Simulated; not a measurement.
# SrSc, PBE: a self-consistent calculation at fixed positions

Program: an electronic-structure code (development build), plane waves with its own PAW datasets. The cell is a known structure type with other elements put in, then strained and with its atoms displaced. It was generated, and needn't be a real material.

## Input

Lengths are in Å, energies in eV and positions fractional. Keys for the starting density, mixing and convergence are left out.

```yaml
crystal:
  lattice:
    - [3.829911, 0.106571, 0.117257]
    - [0.106571, 3.737079, -0.04202]
    - [0.117257, -0.04202, 3.844156]
  atoms:
    - { symbol: Sr, position: [0.485211, 0.495683, 0.504691] }
    - { symbol: Sc, position: [0.989998, 0.009564, 0.008392] }
kpoints:
  mp_grid: { grid: [5, 5, 5], shift: [0.0, 0.5, 0.0] }
magnetization:
  spin_polarized: false
scf:
  occupations: { method: fermi_dirac }
  lower_state_search: "off"
hamiltonian:
  pseudopotentials: { kind: paw }
  xc: pbe
basis:
  ecutwfc: 420
```

## Result

- Free energy: -5678.7516 eV per cell, -2839.3758 eV per atom (its zero depends on the PAW datasets)
- Energy extrapolated to zero smearing: -5678.7038 eV per cell
- Valence electrons: 21
- k-points at the start of the run: 63
- Spin: not polarised

Electrons near each atom are the smooth valence density's integral over a sphere (radii in Å: Sr 1.40, Sc 1.40). The spheres may overlap, only waves up to 11 Å⁻¹ are summed, and the values aren't ionic charges.

| Atom | Electrons |
|---|---|
| Sr 1 | 8.23 |
| Sc 2 | 9.50 |

Long-wave Fourier components of the smooth valence density, as its integral over the cell times exp(-iG·r), in electrons:

| h k l | d, Å | Re | Im |
|---|---|---|---|
| 0 0 1 | 3.838 | 1.59 | -0.22 |
| 1 0 0 | 3.820 | 1.61 | -0.07 |
| 0 1 0 | 3.732 | 1.60 | -0.59 |
| 1 0 1 | 2.796 | 10.0 | 0.32 |
| 1 1 0 | 2.749 | 9.86 | 0.51 |
| 0 1 -1 | 2.709 | 9.74 | 0.18 |
| 0 1 1 | 2.643 | 9.45 | -0.64 |
| 1 0 -1 | 2.627 | 9.34 | 1.11 |
| 1 -1 0 | 2.596 | 9.25 | 0.93 |
| 1 1 1 | 2.264 | 1.68 | -0.51 |
| 1 -1 1 | 2.212 | 1.69 | 0.22 |
| 1 1 -1 | 2.208 | 1.72 | -0.18 |
| 1 -1 -1 | 2.093 | 1.67 | 0.51 |
| 0 0 2 | 1.919 | 6.11 | -0.55 |

This state isn't known to be the ground state.
